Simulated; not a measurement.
# Ir2O4CuZr2, r2SCAN: a self-consistent calculation at fixed positions

Program: an electronic-structure code (development build), plane waves with its own PAW datasets. The cell is a stack of two films. It was generated, and needn't be a real material.

## Input

Lengths are in Å, energies in eV and positions fractional. Keys for the starting density, mixing and convergence are left out.

```yaml
crystal:
  lattice:
    - [3.906809, -0.008398, 0.00338]
    - [-0.006934, 3.231206, 0.010782]
    - [0.009319, 0.036004, 10.755512]
  atoms:
    - { symbol: Ir, position: [0.921318, 0.80743, 0.293096] }
    - { symbol: Ir, position: [0.420652, 0.352711, 0.05989] }
    - { symbol: O, position: [0.242295, 0.843714, 0.459563] }
    - { symbol: O, position: [0.769203, 0.319061, 0.384318] }
    - { symbol: O, position: [0.605344, 0.811433, 0.146323] }
    - { symbol: O, position: [0.117788, 0.335926, 0.20961] }
    - { symbol: Cu, position: [0.905758, 0.136711, 0.908406] }
    - { symbol: Zr, position: [0.887917, 0.141635, 0.61532] }
    - { symbol: Zr, position: [0.379233, 0.659384, 0.763353] }
kpoints:
  mp_grid: { grid: [5, 6, 2], shift: [0.5, 0.0, 0.0] }
magnetization:
  spin_polarized: false
scf:
  occupations: { method: fermi_dirac, width: 0.0263 }
  lower_state_search: "off"
hamiltonian:
  pseudopotentials: { kind: paw }
  xc: r2scan
basis:
  ecutwfc: 500
```

## Result

- Free energy: -41184.3712 eV per cell, -4576.0412 eV per atom (its zero depends on the PAW datasets)
- Energy extrapolated to zero smearing: -41184.3636 eV per cell
- Valence electrons: 101
- k-points at the start of the run: 32
- Spin: not polarised

Electrons near each atom are the smooth valence density's integral over a sphere (radii in Å: Ir 1.40, O 0.95, Cu 1.40, Zr 1.40). The spheres may overlap, only waves up to 11 Å⁻¹ are summed, and the values aren't ionic charges.

| Atom | Electrons |
|---|---|
| Ir 1 | 16.30 |
| Ir 2 | 16.05 |
| O 3 | 5.47 |
| O 4 | 5.65 |
| O 5 | 5.74 |
| O 6 | 5.75 |
| Cu 7 | 18.42 |
| Zr 8 | 9.90 |
| Zr 9 | 10.00 |

Long-wave Fourier components of the smooth valence density, as its integral over the cell times exp(-iG·r), in electrons:

| h k l | d, Å | Re | Im |
|---|---|---|---|
| 0 0 1 | 10.755 | 13.8 | -8.55 |
| 0 0 2 | 5.378 | -3.47 | 6.10 |
| 1 0 0 | 3.907 | 14.1 | 8.05 |
| 1 0 1 | 3.674 | -6.34 | -2.18 |
| 1 0 -1 | 3.670 | -9.20 | 0.38 |
| 0 0 3 | 3.585 | 4.53 | 5.93 |
| 0 1 0 | 3.231 | 7.67 | -9.73 |
| 1 0 2 | 3.163 | -15.8 | 17.6 |
| 1 0 -2 | 3.158 | 3.70 | -20.2 |
| 0 1 1 | 3.100 | 5.82 | -9.71 |
| 0 1 -1 | 3.089 | -10.3 | -19.4 |
| 0 1 2 | 2.778 | 3.05 | -8.33 |
| 0 1 -2 | 2.761 | 3.70 | -25.8 |
| 0 0 4 | 2.689 | -7.62 | 1.17 |

This state isn't known to be the ground state.
